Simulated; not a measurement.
# Mn2CaS2, PBE: a self-consistent calculation at fixed positions

Program: an electronic-structure code (development build), plane waves with its own PAW datasets. The cell is a known structure type with other elements put in, at an estimated volume. It was generated, and needn't be a real material.

## Input

Lengths are in Å, energies in eV and positions fractional. Keys for the starting density, mixing and convergence are left out.

```yaml
crystal:
  lattice:
    - [1.955306, 3.386689, 0.0]
    - [-1.955306, 3.386689, 0.0]
    - [0.0, 0.0, 6.474346]
  atoms:
    - { symbol: Mn, position: [0.3333, 0.3334, 0.37649] }
    - { symbol: Mn, position: [0.6667, 0.6666, 0.62351] }
    - { symbol: Ca, position: [0.0, 0.0, 0.0] }
    - { symbol: S, position: [0.3333, 0.3334, 0.7463] }
    - { symbol: S, position: [0.6667, 0.6666, 0.2537] }
kpoints:
  mp_grid: { grid: [5, 5, 3], shift: [0.0, 0.0, 0.0] }
magnetization:
  spin_polarized: false
scf:
  occupations: { method: fermi_dirac }
  lower_state_search: "off"
hamiltonian:
  pseudopotentials: { kind: paw }
  xc: pbe
basis:
  ecutwfc: 420
```

## Result

- Free energy: -11421.3901 eV per cell, -2284.2780 eV per atom (its zero depends on the PAW datasets)
- Energy extrapolated to zero smearing: -11421.2521 eV per cell
- Valence electrons: 52
- k-points at the start of the run: 24
- Spin: not polarised

Electrons near each atom are the smooth valence density's integral over a sphere (radii in Å: Mn 1.40, Ca 1.40, S 1.32). The spheres may overlap, only waves up to 11 Å⁻¹ are summed, and the values aren't ionic charges.

| Atom | Electrons |
|---|---|
| Mn 1 | 14.58 |
| Mn 2 | 14.58 |
| Ca 3 | 8.60 |
| S 4 | 5.54 |
| S 5 | 5.54 |

Long-wave Fourier components of the smooth valence density, as its integral over the cell times exp(-iG·r), in electrons:

| h k l | d, Å | Re | Im |
|---|---|---|---|
| 0 0 1 | 6.474 | -11.3 | 0.00 |
| 0 1 0 | 3.387 | -8.11 | 0.00 |
| 1 0 0 | 3.387 | -8.09 | 0.00 |
| 1 1 0 | 3.387 | -8.09 | 0.00 |
| 0 0 2 | 3.237 | 0.55 | 0.00 |
| 0 1 1 | 3.001 | 4.94 | 0.00 |
| 0 1 -1 | 3.001 | 21.2 | 0.00 |
| 1 0 1 | 3.001 | 4.93 | 0.00 |
| 1 0 -1 | 3.001 | 21.2 | 0.00 |
| 1 1 1 | 3.001 | 21.2 | 0.00 |
| 1 1 -1 | 3.001 | 4.93 | 0.00 |
| 0 1 2 | 2.340 | 20.7 | 0.00 |
| 0 1 -2 | 2.340 | -9.20 | 0.00 |
| 1 0 2 | 2.340 | 20.7 | 0.00 |

This state isn't known to be the ground state.
